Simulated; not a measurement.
# S6Ta2, PBE: a self-consistent calculation at fixed positions

Program: an electronic-structure code (development build), plane waves with its own PAW datasets. The cell is a known structure type with other elements put in, at an estimated volume. It was generated, and needn't be a real material.

## Input

Lengths are in Å, energies in eV and positions fractional. Keys for the starting density, mixing and convergence are left out.

```yaml
crystal:
  lattice:
    - [6.036944, 0.0, 0.0]
    - [0.0, 4.970832, 0.0]
    - [0.0, 0.0, 5.313121]
  atoms:
    - { symbol: S, position: [0.0, 0.5, 0.345] }
    - { symbol: S, position: [0.5, 0.0, 0.655] }
    - { symbol: S, position: [0.25, 0.0, 0.155] }
    - { symbol: S, position: [0.75, 0.0, 0.155] }
    - { symbol: S, position: [0.75, 0.5, 0.845] }
    - { symbol: S, position: [0.25, 0.5, 0.845] }
    - { symbol: Ta, position: [0.0, 0.0, 0.655] }
    - { symbol: Ta, position: [0.5, 0.5, 0.345] }
kpoints:
  mp_grid: { grid: [3, 4, 4], shift: [0.5, 0.5, 0.5] }
magnetization:
  spin_polarized: false
scf:
  occupations: { method: fermi_dirac }
  lower_state_search: "off"
hamiltonian:
  pseudopotentials: { kind: paw }
  xc: pbe
basis:
  ecutwfc: 420
```

## Result

- Free energy: -25272.7356 eV per cell, -3159.0920 eV per atom (its zero depends on the PAW datasets)
- Energy extrapolated to zero smearing: -25272.6346 eV per cell
- Valence electrons: 62
- k-points at the start of the run: 8
- Spin: not polarised

Electrons near each atom are the smooth valence density's integral over a sphere (radii in Å: S 1.32, Ta 1.40). The spheres may overlap, only waves up to 11 Å⁻¹ are summed, and the values aren't ionic charges.

| Atom | Electrons |
|---|---|
| S 1 | 5.08 |
| S 2 | 5.08 |
| S 3 | 5.01 |
| S 4 | 5.01 |
| S 5 | 5.01 |
| S 6 | 5.01 |
| Ta 7 | 10.50 |
| Ta 8 | 10.50 |

Long-wave Fourier components of the smooth valence density, as its integral over the cell times exp(-iG·r), in electrons:

| h k l | d, Å | Re | Im |
|---|---|---|---|
| 0 0 1 | 5.313 | -6.10 | 0.00 |
| 1 0 1 | 3.988 | 0.00 | 7.64 |
| 1 0 -1 | 3.988 | 0.00 | -7.64 |
| 1 1 0 | 3.837 | 8.97 | 0.00 |
| 1 -1 0 | 3.837 | 8.97 | 0.00 |
| 0 1 1 | 3.630 | 0.00 | 7.15 |
| 0 1 -1 | 3.630 | 0.00 | -7.15 |
| 1 1 1 | 3.111 | -4.40 | 0.00 |
| 1 1 -1 | 3.111 | -4.40 | 0.00 |
| 1 -1 1 | 3.111 | -4.40 | 0.00 |
| 1 -1 -1 | 3.111 | -4.40 | 0.00 |
| 2 0 0 | 3.018 | 7.79 | 0.00 |
| 0 0 2 | 2.657 | -8.41 | 0.00 |
| 2 0 1 | 2.624 | -12.7 | 0.00 |

This state isn't known to be the ground state.
